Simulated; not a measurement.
# GdS2Cs, PBE with spin-orbit coupling: a self-consistent calculation at fixed positions

Program: an electronic-structure code (development build), plane waves with its own PAW datasets. The cell is a known structure type with other elements put in, then strained and with its atoms displaced. It was generated, and needn't be a real material.

## Input

Lengths are in Å, energies in eV and positions fractional. Keys for the starting density, mixing and convergence are left out.

```yaml
crystal:
  lattice:
    - [2.026772, 3.514291, 0.006755]
    - [-2.033043, 3.517912, 0.004155]
    - [-2.026123, 1.185539, 7.545673]
  atoms:
    - { symbol: Gd, position: [0.513913, 0.998617, 0.497628], spin: 7, spin_axis: [-0.25639, 0.15002, 0.95486] }
    - { symbol: S, position: [0.222444, 0.541009, 0.696255] }
    - { symbol: S, position: [0.76892, 0.472858, 0.307374] }
    - { symbol: Cs, position: [0.9935, 0.01817, 0.993801] }
kpoints:
  mp_grid: { grid: [5, 5, 3], shift: [0.5, 0.5, 0.0] }
magnetization:
  noncollinear: true
  spin_orbit: true
scf:
  occupations: { method: cold, width: 0.0676 }
hamiltonian:
  pseudopotentials: { kind: paw_fr }
  xc: pbe
basis:
  ecutwfc: 420
```

## Result

- Free energy: -16828.6250 eV per cell, -4207.1562 eV per atom (its zero depends on the PAW datasets)
- Energy extrapolated to zero smearing: -16828.6250 eV per cell
- Valence electrons: 39
- k-points at the start of the run: 75
- Spin: spinor wavefunctions
- Total spin moment of the cell: about (-1.4, -0.1, 6.8) μB

Electrons near each atom are the smooth valence density's integral over a sphere (radii in Å: Gd 1.40, S 1.32, Cs 1.40). The spheres may overlap, only waves up to 11 Å⁻¹ are summed, and the values aren't ionic charges. The spin moments are the program's own, under a smooth weight round each atom that overlaps its neighbours', so an atom can show some of a neighbour's spin and they needn't add up to the total.

| Atom | Electrons | Spin moment (x, y, z), μB |
|---|---|---|
| Gd 1 | 15.70 | -1.37, -0.11, 6.45 |
| S 2 | 5.43 | 0.00, 0.00, 0.00 |
| S 3 | 5.43 | 0.00, 0.00, 0.01 |
| Cs 4 | 6.75 | 0.00, 0.00, 0.00 |

Long-wave Fourier components of the smooth valence density, as its integral over the cell times exp(-iG·r), in electrons:

| h k l | d, Å | Re | Im |
|---|---|---|---|
| 0 0 1 | 7.545 | -12.4 | 0.09 |
| 0 0 2 | 3.773 | 10.9 | 0.83 |
| 0 1 1 | 3.477 | -6.79 | -0.62 |
| 1 0 0 | 3.473 | -6.66 | 1.20 |
| 1 1 0 | 3.473 | -7.21 | 0.62 |
| 1 1 1 | 3.361 | 8.83 | -0.69 |
| 0 1 0 | 3.360 | 8.73 | -0.04 |
| 1 0 -1 | 3.353 | 8.66 | -1.41 |
| 0 1 2 | 2.989 | 18.1 | -0.04 |
| 1 0 1 | 2.988 | 18.1 | -0.44 |
| 1 1 -1 | 2.982 | 18.2 | -1.31 |
| 1 1 2 | 2.781 | -4.45 | 0.38 |
| 0 1 -1 | 2.778 | -4.75 | -0.40 |
| 1 0 -2 | 2.772 | -4.70 | 1.18 |

This state isn't known to be the ground state.
